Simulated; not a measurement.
# Sm2In4Ir2, r2SCAN: a self-consistent calculation at fixed positions

Program: an electronic-structure code (development build), plane waves with its own PAW datasets. The cell is a known structure type with other elements put in, at an estimated volume. It was generated, and needn't be a real material.

## Input

Lengths are in Å, energies in eV and positions fractional. Keys for the starting density, mixing and convergence are left out.

```yaml
crystal:
  lattice:
    - [4.369632, 0.0, 0.0]
    - [2.184816, -5.033405, 0.0]
    - [0.0, 0.0, -7.862544]
  atoms:
    - { symbol: Sm, position: [0.06674, 0.86652, 0.75] }
    - { symbol: Sm, position: [0.93326, 0.13348, 0.25] }
    - { symbol: In, position: [0.35494, 0.29012, 0.94915] }
    - { symbol: In, position: [0.64506, 0.70988, 0.44915] }
    - { symbol: In, position: [0.64506, 0.70988, 0.05085] }
    - { symbol: In, position: [0.35494, 0.29012, 0.55085] }
    - { symbol: Ir, position: [0.7854, 0.4292, 0.75] }
    - { symbol: Ir, position: [0.2146, 0.5708, 0.25] }
kpoints:
  mp_grid: { grid: [5, 4, 3], shift: [0.5, 0.5, 0.0] }
magnetization:
  spin_polarized: false
scf:
  occupations: { method: fermi_dirac }
  lower_state_search: standard
hamiltonian:
  pseudopotentials: { kind: paw }
  xc: r2scan
basis:
  ecutwfc: 500
```

## Result

- Free energy: -62856.1627 eV per cell, -7857.0203 eV per atom (its zero depends on the PAW datasets)
- Energy extrapolated to zero smearing: -62855.9667 eV per cell
- Valence electrons: 118
- k-points at the start of the run: 20
- Spin: not polarised

Electrons near each atom are the smooth valence density's integral over a sphere (radii in Å: Sm 1.40, In 1.40, Ir 1.40). The spheres may overlap, only waves up to 11 Å⁻¹ are summed, and the values aren't ionic charges.

| Atom | Electrons |
|---|---|
| Sm 1 | 13.76 |
| Sm 2 | 13.76 |
| In 3 | 11.64 |
| In 4 | 11.64 |
| In 5 | 11.64 |
| In 6 | 11.64 |
| Ir 7 | 16.12 |
| Ir 8 | 16.12 |

Long-wave Fourier components of the smooth valence density, as its integral over the cell times exp(-iG·r), in electrons:

| h k l | d, Å | Re | Im |
|---|---|---|---|
| 0 1 0 | 5.033 | -19.3 | 0.00 |
| 0 1 1 | 4.239 | 6.09 | 0.00 |
| 0 1 -1 | 4.239 | -6.09 | 0.00 |
| 1 0 0 | 4.008 | 2.56 | 0.00 |
| 1 1 0 | 4.008 | 2.56 | 0.00 |
| 0 0 2 | 3.931 | -16.9 | 0.00 |
| 1 0 1 | 3.571 | -5.93 | 0.00 |
| 1 0 -1 | 3.571 | 5.93 | 0.00 |
| 1 1 1 | 3.571 | 5.93 | 0.00 |
| 1 1 -1 | 3.571 | -5.93 | 0.00 |
| 0 1 2 | 3.098 | 0.56 | 0.00 |
| 0 1 -2 | 3.098 | 0.56 | 0.00 |
| 1 0 2 | 2.807 | -33.0 | 0.00 |
| 1 0 -2 | 2.807 | -33.0 | 0.00 |

This state isn't known to be the ground state.
